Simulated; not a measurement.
# C4Hf4Ti2O2Br2, a composed functional: a self-consistent calculation at fixed positions

Program: an electronic-structure code (development build), plane waves with its own PAW datasets. The cell is a stack of two films. It was generated, and needn't be a real material.

## Input

Lengths are in Å, energies in eV and positions fractional. Keys for the starting density, mixing and convergence are left out.

```yaml
crystal:
  lattice:
    - [3.583407, 0.009662, -0.059724]
    - [0.009253, 3.4246, 0.000545]
    - [-0.315933, 0.003011, 19.280225]
  atoms:
    - { symbol: C, position: [0.875186, 0.123703, 0.061701] }
    - { symbol: C, position: [0.355839, 0.650624, 0.170997] }
    - { symbol: C, position: [0.851514, 0.14231, 0.283164] }
    - { symbol: C, position: [0.365022, 0.630403, 0.393469] }
    - { symbol: Hf, position: [0.358066, 0.685068, 0.049594] }
    - { symbol: Hf, position: [0.826855, 0.105757, 0.166115] }
    - { symbol: Hf, position: [0.342938, 0.598075, 0.284665] }
    - { symbol: Hf, position: [0.865823, 0.125869, 0.389018] }
    - { symbol: Ti, position: [0.466825, 0.946726, 0.786914] }
    - { symbol: Ti, position: [0.048903, 0.509241, 0.674616] }
    - { symbol: O, position: [0.510826, 0.495724, 0.698828] }
    - { symbol: O, position: [0.000976, 0.967266, 0.750657] }
    - { symbol: Br, position: [0.520471, 0.46233, 0.895321] }
    - { symbol: Br, position: [0.010664, 0.982705, 0.563544] }
kpoints:
  mp_grid: { grid: [5, 5, 1], shift: [0.0, 0.0, 0.5] }
magnetization:
  spin_polarized: false
scf:
  occupations: { method: fermi_dirac }
  lower_state_search: "off"
hamiltonian:
  pseudopotentials: { kind: paw }
  xc: { exchange: r2scan, correlation: pbe }
basis:
  ecutwfc: 500
```

## Result

- Free energy: -75672.6471 eV per cell, -5405.1891 eV per atom (its zero depends on the PAW datasets)
- Energy extrapolated to zero smearing: -75672.5636 eV per cell
- Valence electrons: 170
- k-points at the start of the run: 13
- Spin: not polarised

Electrons near each atom are the smooth valence density's integral over a sphere (radii in Å: C 1.06, Hf 1.40, Ti 1.40, O 0.95, Br 1.40). The spheres may overlap, only waves up to 11 Å⁻¹ are summed, and the values aren't ionic charges.

| Atom | Electrons |
|---|---|
| C 1 | 3.83 |
| C 2 | 3.84 |
| C 3 | 3.99 |
| C 4 | 3.75 |
| Hf 5 | 23.81 |
| Hf 6 | 24.22 |
| Hf 7 | 24.21 |
| Hf 8 | 24.06 |
| Ti 9 | 11.27 |
| Ti 10 | 11.62 |
| O 11 | 5.88 |
| O 12 | 5.84 |
| Br 13 | 6.15 |
| Br 14 | 6.11 |

Long-wave Fourier components of the smooth valence density, as its integral over the cell times exp(-iG·r), in electrons:

| h k l | d, Å | Re | Im |
|---|---|---|---|
| 0 0 1 | 19.272 | 8.31 | -42.5 |
| 0 0 2 | 9.636 | -33.2 | -7.72 |
| 0 0 3 | 6.424 | 21.6 | -31.8 |
| 0 0 4 | 4.818 | -7.70 | -8.55 |
| 0 0 5 | 3.854 | 6.53 | -0.82 |
| 1 0 0 | 3.582 | -1.10 | -3.32 |
| 1 0 -1 | 3.543 | -28.9 | -6.69 |
| 1 0 1 | 3.501 | -15.2 | -12.6 |
| 0 1 0 | 3.425 | 5.02 | 6.78 |
| 1 0 -2 | 3.394 | 3.42 | 5.69 |
| 0 1 1 | 3.372 | -8.87 | 11.5 |
| 0 1 -1 | 3.372 | 2.58 | 19.9 |
| 1 0 2 | 3.322 | -0.91 | -6.82 |
| 0 1 2 | 3.227 | 9.60 | 7.46 |

This state isn't known to be the ground state.
